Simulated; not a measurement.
# Al2Hg5Se4Cs4S12, r2SCAN: a self-consistent calculation at fixed positions

Program: an electronic-structure code (development build), plane waves with its own PAW datasets. The cell is a stack of two films. It was generated, and needn't be a real material.

## Input

Lengths are in Å, energies in eV and positions fractional. Keys for the starting density, mixing and convergence are left out.

```yaml
crystal:
  lattice:
    - [5.497014, 0.073858, 0.013226]
    - [-0.073858, -5.370909, -0.076353]
    - [0.059111, 0.341238, 23.467424]
  atoms:
    - { symbol: Al, position: [0.882745, 0.613248, 0.092405] }
    - { symbol: Hg, position: [0.91298, 0.13242, 0.219863] }
    - { symbol: Se, position: [0.188948, 0.380556, 0.151305] }
    - { symbol: Se, position: [0.691767, 0.345406, 0.033751] }
    - { symbol: Se, position: [0.634331, 0.833124, 0.150857] }
    - { symbol: Se, position: [0.136002, 0.904011, 0.032456] }
    - { symbol: Al, position: [0.405236, 0.640471, 0.219178] }
    - { symbol: Cs, position: [0.673247, 0.88343, 0.398368] }
    - { symbol: Cs, position: [0.651713, 0.892008, 0.587181] }
    - { symbol: Cs, position: [0.665008, 0.894883, 0.758829] }
    - { symbol: Cs, position: [0.665092, 0.890244, 0.937076] }
    - { symbol: Hg, position: [0.173827, 0.388748, 0.307761] }
    - { symbol: Hg, position: [0.164754, 0.390675, 0.487452] }
    - { symbol: Hg, position: [0.18172, 0.400717, 0.673208] }
    - { symbol: Hg, position: [0.189391, 0.368807, 0.854369] }
    - { symbol: S, position: [0.670625, 0.378247, 0.312062] }
    - { symbol: S, position: [0.683345, 0.379096, 0.496036] }
    - { symbol: S, position: [0.669546, 0.397485, 0.668065] }
    - { symbol: S, position: [0.652984, 0.402137, 0.847609] }
    - { symbol: S, position: [0.155114, 0.387827, 0.4009] }
    - { symbol: S, position: [0.184937, 0.404369, 0.582003] }
    - { symbol: S, position: [0.157916, 0.370628, 0.762445] }
    - { symbol: S, position: [0.174856, 0.393141, 0.940825] }
    - { symbol: S, position: [0.166445, 0.868894, 0.31496] }
    - { symbol: S, position: [0.178363, 0.896604, 0.488077] }
    - { symbol: S, position: [0.169555, 0.900612, 0.672725] }
    - { symbol: S, position: [0.176034, 0.888063, 0.85575] }
kpoints:
  mp_grid: { grid: [4, 4, 1], shift: [0.0, 0.0, 0.5] }
magnetization:
  spin_polarized: false
scf:
  occupations: { method: fermi_dirac }
  lower_state_search: "off"
hamiltonian:
  pseudopotentials: { kind: paw }
  xc: r2scan
basis:
  ecutwfc: 500
```

## Result

- Free energy: -125741.0500 eV per cell, -4657.0759 eV per atom (its zero depends on the PAW datasets)
- Energy extrapolated to zero smearing: -125740.6434 eV per cell
- Valence electrons: 278
- k-points at the start of the run: 10
- Spin: not polarised

Electrons near each atom are the smooth valence density's integral over a sphere (radii in Å: Al 1.40, Hg 1.40, Se 1.40, Cs 1.40, S 1.32). The spheres may overlap, only waves up to 11 Å⁻¹ are summed, and the values aren't ionic charges.

| Atom | Electrons |
|---|---|
| Al 1 | 2.39 |
| Hg 2 | 18.53 |
| Se 3 | 15.09 |
| Se 4 | 14.96 |
| Se 5 | 15.22 |
| Se 6 | 14.77 |
| Al 7 | 1.97 |
| Cs 8 | 6.71 |
| Cs 9 | 6.72 |
| Cs 10 | 6.72 |
| Cs 11 | 6.72 |
| Hg 12 | 18.81 |
| Hg 13 | 19.08 |
| Hg 14 | 19.06 |
| Hg 15 | 19.19 |
| S 16 | 5.12 |
| S 17 | 5.06 |
| S 18 | 5.10 |
| S 19 | 5.10 |
| S 20 | 5.93 |
| S 21 | 5.62 |
| S 22 | 5.76 |
| S 23 | 5.49 |
| S 24 | 5.14 |
| S 25 | 5.09 |
| S 26 | 5.12 |
| S 27 | 5.11 |

Long-wave Fourier components of the smooth valence density, as its integral over the cell times exp(-iG·r), in electrons:

| h k l | d, Å | Re | Im |
|---|---|---|---|
| 0 0 1 | 23.460 | 7.38 | -15.6 |
| 0 0 2 | 11.730 | -11.0 | -10.7 |
| 0 0 3 | 7.820 | -8.87 | 2.95 |
| 0 0 4 | 5.865 | -0.26 | 4.89 |
| 1 0 0 | 5.495 | 40.3 | -46.7 |
| 0 1 0 | 5.368 | -36.7 | -51.0 |
| 1 0 1 | 5.356 | 11.0 | 9.00 |
| 1 0 -1 | 5.346 | -21.4 | 29.8 |
| 0 1 -1 | 5.266 | 21.2 | 21.4 |
| 0 1 1 | 5.200 | 16.0 | -5.60 |
| 1 0 2 | 4.985 | 6.81 | 8.81 |
| 1 0 -2 | 4.968 | -26.1 | 1.61 |
| 0 1 -2 | 4.935 | -6.58 | 23.3 |
| 0 1 2 | 4.829 | 10.3 | 3.26 |

This state isn't known to be the ground state.
